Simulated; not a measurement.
# Pr4Sn2Zn9, LDA: a self-consistent calculation at fixed positions

Program: an electronic-structure code (development build), plane waves with its own PAW datasets. The cell is a crystal's, with a point defect. It was generated, and needn't be a real material.

## Input

Lengths are in Å, energies in eV and positions fractional. Keys for the starting density, mixing and convergence are left out.

```yaml
crystal:
  lattice:
    - [4.515704, 0.106132, 0.10565]
    - [2.061456, -8.195539, 0.329032]
    - [-0.214215, 0.302643, -9.619456]
  atoms:
    - { symbol: Pr, position: [0.795901, 0.425517, 0.744019] }
    - { symbol: Pr, position: [0.199044, 0.627988, 0.22811] }
    - { symbol: Pr, position: [0.914424, 0.017718, 0.971058] }
    - { symbol: Pr, position: [0.000873, 0.968165, 0.504378] }
    - { symbol: Sn, position: [0.447383, 0.086467, 0.771247] }
    - { symbol: Sn, position: [0.522169, 0.899089, 0.241732] }
    - { symbol: Zn, position: [0.226743, 0.627347, 0.869726] }
    - { symbol: Zn, position: [0.779794, 0.330696, 0.411385] }
    - { symbol: Zn, position: [0.855228, 0.413394, 0.126761] }
    - { symbol: Zn, position: [0.317626, 0.31818, 0.985766] }
    - { symbol: Zn, position: [0.694123, 0.698088, 0.435399] }
    - { symbol: Zn, position: [0.694219, 0.739379, 0.030918] }
    - { symbol: Zn, position: [0.332996, 0.301089, 0.53424] }
    - { symbol: Zn, position: [0.590319, 0.803778, 0.783133] }
    - { symbol: Zn, position: [0.390987, 0.204847, 0.264594] }
kpoints:
  mp_grid: { grid: [4, 3, 2], shift: [0.5, 0.0, 0.5] }
magnetization:
  spin_polarized: false
scf:
  occupations: { method: cold, width: 0.1367 }
  lower_state_search: "off"
hamiltonian:
  pseudopotentials: { kind: paw }
  xc: lda
basis:
  ecutwfc: 420
```

## Result

- Free energy: -67980.8519 eV per cell, -4532.0568 eV per atom (its zero depends on the PAW datasets)
- Energy extrapolated to zero smearing: -67980.7261 eV per cell
- Valence electrons: 188
- k-points at the start of the run: 12
- Spin: not polarised

Electrons near each atom are the smooth valence density's integral over a sphere (radii in Å: Pr 1.40, Sn 1.40, Zn 1.40). The spheres may overlap, only waves up to 11 Å⁻¹ are summed, and the values aren't ionic charges.

| Atom | Electrons |
|---|---|
| Pr 1 | 10.37 |
| Pr 2 | 10.47 |
| Pr 3 | 10.46 |
| Pr 4 | 10.35 |
| Sn 5 | 12.54 |
| Sn 6 | 12.57 |
| Zn 7 | 11.18 |
| Zn 8 | 11.23 |
| Zn 9 | 11.22 |
| Zn 10 | 11.23 |
| Zn 11 | 11.23 |
| Zn 12 | 11.48 |
| Zn 13 | 11.24 |
| Zn 14 | 11.43 |
| Zn 15 | 11.22 |

Long-wave Fourier components of the smooth valence density, as its integral over the cell times exp(-iG·r), in electrons:

| h k l | d, Å | Re | Im |
|---|---|---|---|
| 0 0 1 | 9.596 | 11.8 | -6.93 |
| 0 1 0 | 8.228 | -3.14 | -1.79 |
| 0 1 -1 | 6.462 | -3.94 | 6.20 |
| 0 1 1 | 6.051 | -4.59 | 16.9 |
| 0 0 2 | 4.798 | -1.83 | 17.7 |
| 1 0 0 | 4.404 | -22.5 | 10.3 |
| 1 1 0 | 4.294 | -32.0 | -2.60 |
| 0 1 -2 | 4.270 | 2.48 | -11.2 |
| 0 2 0 | 4.114 | -21.1 | 14.5 |
| 1 0 -1 | 4.047 | -3.01 | -2.84 |
| 0 1 2 | 4.030 | -13.9 | -3.61 |
| 1 1 -1 | 4.015 | -4.85 | 4.11 |
| 1 0 1 | 3.959 | 3.87 | -7.74 |
| 0 2 -1 | 3.876 | -0.62 | -17.1 |

This state isn't known to be the ground state.
